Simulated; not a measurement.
# Bi2Cr2O6, r2SCAN: a self-consistent calculation at fixed positions

Program: an electronic-structure code (development build), plane waves with its own PAW datasets. The cell is a known structure type with other elements put in, at an estimated volume. It was generated, and needn't be a real material.

## Input

Lengths are in Å, energies in eV and positions fractional. Keys for the starting density, mixing and convergence are left out.

```yaml
crystal:
  lattice:
    - [2.83483658, 4.91007667, 0.0]
    - [-2.83483658, 4.91007667, 0.0]
    - [0.0, -3.27338444, 4.69022401]
  atoms:
    - { symbol: Bi, position: [0.0, 0.0, 0.0] }
    - { symbol: Bi, position: [0.5, 0.5, 0.5] }
    - { symbol: Cr, position: [0.2212, 0.2212, 0.6636] }
    - { symbol: Cr, position: [0.7212, 0.7212, 0.1636] }
    - { symbol: O, position: [0.3973, 0.5233, 0.8629] }
    - { symbol: O, position: [0.9423, 0.3973, 0.8629] }
    - { symbol: O, position: [0.5233, 0.9423, 0.8629] }
    - { symbol: O, position: [0.4423, 0.0233, 0.3629] }
    - { symbol: O, position: [0.0233, 0.8973, 0.3629] }
    - { symbol: O, position: [0.8973, 0.4423, 0.3629] }
kpoints:
  mp_grid: { grid: [4, 4, 4], shift: [0.0, 0.0, 0.5] }
magnetization:
  spin_polarized: false
scf:
  occupations: { method: fermi_dirac, width: 0.0518 }
  lower_state_search: "off"
hamiltonian:
  pseudopotentials: { kind: paw }
  xc: r2scan
basis:
  ecutwfc: 500
```

## Result

- Free energy: -34996.3710 eV per cell, -3499.6371 eV per atom (its zero depends on the PAW datasets)
- Energy extrapolated to zero smearing: -34996.3007 eV per cell
- Valence electrons: 94
- k-points at the start of the run: 10
- Spin: not polarised

Electrons near each atom are the smooth valence density's integral over a sphere (radii in Å: Bi 1.40, Cr 1.40, O 0.95). The spheres may overlap, only waves up to 11 Å⁻¹ are summed, and the values aren't ionic charges.

| Atom | Electrons |
|---|---|
| Bi 1 | 12.53 |
| Bi 2 | 12.53 |
| Cr 3 | 13.73 |
| Cr 4 | 13.73 |
| O 5 | 5.67 |
| O 6 | 5.67 |
| O 7 | 5.67 |
| O 8 | 5.67 |
| O 9 | 5.67 |
| O 10 | 5.67 |

Long-wave Fourier components of the smooth valence density, as the integral over the cell of the density times exp(-iG·r), in electrons:

| h k l | d, Å | Re | Im |
|---|---|---|---|
| 1 1 0 | 4.026 | -6.83 | -13.6 |
| 0 1 -1 | 4.026 | -6.83 | 13.6 |
| 1 0 -1 | 4.026 | -6.83 | 13.6 |
| 0 1 1 | 2.860 | 24.1 | 5.75 |
| 1 0 1 | 2.860 | 24.1 | 5.75 |
| 1 1 -2 | 2.860 | 24.1 | -5.75 |
| 1 2 -1 | 2.835 | 22.8 | 0.00 |
| 1 -1 0 | 2.835 | 22.8 | 0.00 |
| 2 1 -1 | 2.835 | 22.8 | 0.00 |
| 1 2 0 | 2.426 | -8.57 | 7.28 |
| 2 1 0 | 2.426 | 8.57 | -7.28 |
| 1 -1 1 | 2.426 | -8.57 | 7.28 |
| 1 -1 -1 | 2.426 | 8.57 | 7.28 |
| 1 2 -2 | 2.426 | 8.57 | 7.28 |

This state isn't known to be the ground state. Spin polarisation was switched off, and a magnetic state may lie much lower.
